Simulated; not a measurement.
# W4C4, PBE: a self-consistent calculation at fixed positions

Program: an electronic-structure code (development build), plane waves with its own PAW datasets. The cell is strained, with displaced atoms. It was generated, and needn't be a real material.

## Input

Lengths are in Å, energies in eV and positions fractional. Keys for the starting density, mixing and convergence are left out.

```yaml
crystal:
  lattice:
    - [4.300573, 2.54962, -2.786323]
    - [-1.380224, 2.473366, 2.800575]
    - [2.887496, 0.027001, 2.841695]
  atoms:
    - { symbol: W, position: [0.05632, 0.02946, 0.966674] }
    - { symbol: W, position: [0.501795, 0.510293, 0.01656] }
    - { symbol: W, position: [0.244309, 0.698389, 0.512827] }
    - { symbol: W, position: [0.750308, 0.240951, 0.476057] }
    - { symbol: C, position: [0.076058, 0.181286, 0.386146] }
    - { symbol: C, position: [0.5695, 0.673911, 0.436431] }
    - { symbol: C, position: [0.35484, 0.898258, 0.922809] }
    - { symbol: C, position: [0.859979, 0.447625, 0.950237] }
kpoints:
  mp_grid: { grid: [4, 5, 5], shift: [0.0, 0.0, 0.0] }
magnetization:
  spin_polarized: false
scf:
  occupations: { method: fermi_dirac }
  lower_state_search: "off"
hamiltonian:
  pseudopotentials: { kind: paw }
  xc: pbe
basis:
  ecutwfc: 420
```

## Result

- Free energy: -42539.1910 eV per cell, -5317.3989 eV per atom (its zero depends on the PAW datasets)
- Energy extrapolated to zero smearing: -42539.1705 eV per cell
- Valence electrons: 72
- k-points at the start of the run: 51
- Spin: not polarised

Electrons near each atom are the smooth valence density's integral over a sphere (radii in Å: W 1.40, C 1.06). The spheres may overlap, only waves up to 11 Å⁻¹ are summed, and the values aren't ionic charges.

| Atom | Electrons |
|---|---|
| W 1 | 13.35 |
| W 2 | 13.28 |
| W 3 | 13.47 |
| W 4 | 13.23 |
| C 5 | 4.31 |
| C 6 | 4.32 |
| C 7 | 4.34 |
| C 8 | 4.15 |

Long-wave Fourier components of the smooth valence density, as its integral over the cell times exp(-iG·r), in electrons:

| h k l | d, Å | Re | Im |
|---|---|---|---|
| 1 0 0 | 5.154 | -0.24 | -3.90 |
| 0 0 1 | 3.736 | 0.34 | -0.46 |
| 1 -1 0 | 3.675 | -0.41 | 3.33 |
| 1 0 1 | 3.588 | 2.31 | -1.10 |
| 0 1 0 | 3.542 | -2.95 | -0.73 |
| 0 1 1 | 3.162 | -0.95 | 1.74 |
| 1 -1 -1 | 2.817 | 17.7 | -4.89 |
| 1 0 -1 | 2.664 | -2.19 | -3.31 |
| 2 -1 0 | 2.639 | 0.91 | -3.85 |
| 1 1 1 | 2.587 | -1.45 | -6.49 |
| 2 0 0 | 2.577 | 0.08 | -3.77 |
| 2 0 1 | 2.508 | 16.5 | 1.51 |
| 1 1 0 | 2.495 | 21.2 | -8.47 |
| 1 -1 1 | 2.459 | 18.3 | -7.61 |

This state isn't known to be the ground state.
